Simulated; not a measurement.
# Pt4Sb8, a composed functional: a self-consistent calculation at fixed positions

Program: an electronic-structure code (development build), plane waves with its own PAW datasets. The cell is a known structure type with other elements put in, then strained and with its atoms displaced. It was generated, and needn't be a real material.

## Input

Lengths are in Å, energies in eV and positions fractional. Keys for the starting density, mixing and convergence are left out.

```yaml
crystal:
  lattice:
    - [6.342143, -0.063155, -0.032966]
    - [-0.063155, 6.556453, 0.101403]
    - [-0.032966, 0.101403, 6.236535]
  atoms:
    - { symbol: Pt, position: [0.009578, 0.05991, 0.999542] }
    - { symbol: Pt, position: [0.496691, 0.989437, 0.513352] }
    - { symbol: Pt, position: [0.500797, 0.480809, 0.015211] }
    - { symbol: Pt, position: [0.992532, 0.467307, 0.478371] }
    - { symbol: Sb, position: [0.361507, 0.328223, 0.389683] }
    - { symbol: Sb, position: [0.096547, 0.572095, 0.912282] }
    - { symbol: Sb, position: [0.889078, 0.115225, 0.654691] }
    - { symbol: Sb, position: [0.5931, 0.854355, 0.130026] }
    - { symbol: Sb, position: [0.58493, 0.630523, 0.613481] }
    - { symbol: Sb, position: [0.888821, 0.375973, 0.141678] }
    - { symbol: Sb, position: [0.110773, 0.865975, 0.404155] }
    - { symbol: Sb, position: [0.384753, 0.081033, 0.904609] }
kpoints:
  mp_grid: { grid: [3, 3, 3], shift: [0.0, 0.0, 0.0] }
magnetization:
  spin_polarized: false
scf:
  occupations: { method: fermi_dirac, width: 0.0133 }
  lower_state_search: "off"
hamiltonian:
  pseudopotentials: { kind: paw }
  xc: { exchange: { rpbe: 0.21, pbe: 0.79 }, correlation: pbe }
basis:
  ecutwfc: 420
```

## Result

- Free energy: -101992.1209 eV per cell, -8499.3434 eV per atom (its zero depends on the PAW datasets)
- Energy extrapolated to zero smearing: -101992.1197 eV per cell
- Valence electrons: 192
- k-points at the start of the run: 14
- Spin: not polarised

Electrons near each atom are the smooth valence density's integral over a sphere (radii in Å: Pt 1.40, Sb 1.40). The spheres may overlap, only waves up to 11 Å⁻¹ are summed, and the values aren't ionic charges.

| Atom | Electrons |
|---|---|
| Pt 1 | 17.44 |
| Pt 2 | 17.36 |
| Pt 3 | 17.14 |
| Pt 4 | 17.34 |
| Sb 5 | 13.33 |
| Sb 6 | 13.37 |
| Sb 7 | 13.49 |
| Sb 8 | 13.36 |
| Sb 9 | 13.23 |
| Sb 10 | 13.89 |
| Sb 11 | 13.20 |
| Sb 12 | 13.48 |

Long-wave Fourier components of the smooth valence density, as its integral over the cell times exp(-iG·r), in electrons:

| h k l | d, Å | Re | Im |
|---|---|---|---|
| 0 1 0 | 6.553 | 0.99 | -10.4 |
| 1 0 0 | 6.341 | 0.40 | -4.24 |
| 0 0 1 | 6.234 | 1.15 | -4.16 |
| 1 -1 0 | 4.602 | -3.70 | 9.65 |
| 0 1 1 | 4.590 | -3.69 | 1.57 |
| 1 1 0 | 4.513 | -8.58 | -15.9 |
| 1 0 -1 | 4.468 | 2.46 | 1.16 |
| 0 1 -1 | 4.447 | -2.53 | -12.5 |
| 1 0 1 | 4.423 | -0.47 | -0.74 |
| 1 -1 -1 | 3.755 | 20.0 | 1.04 |
| 1 1 1 | 3.682 | 16.0 | 2.20 |
| 1 -1 1 | 3.651 | 10.4 | 4.68 |
| 1 1 -1 | 3.631 | 16.3 | -8.91 |
| 0 2 0 | 3.276 | 45.1 | 2.58 |

This state isn't known to be the ground state.
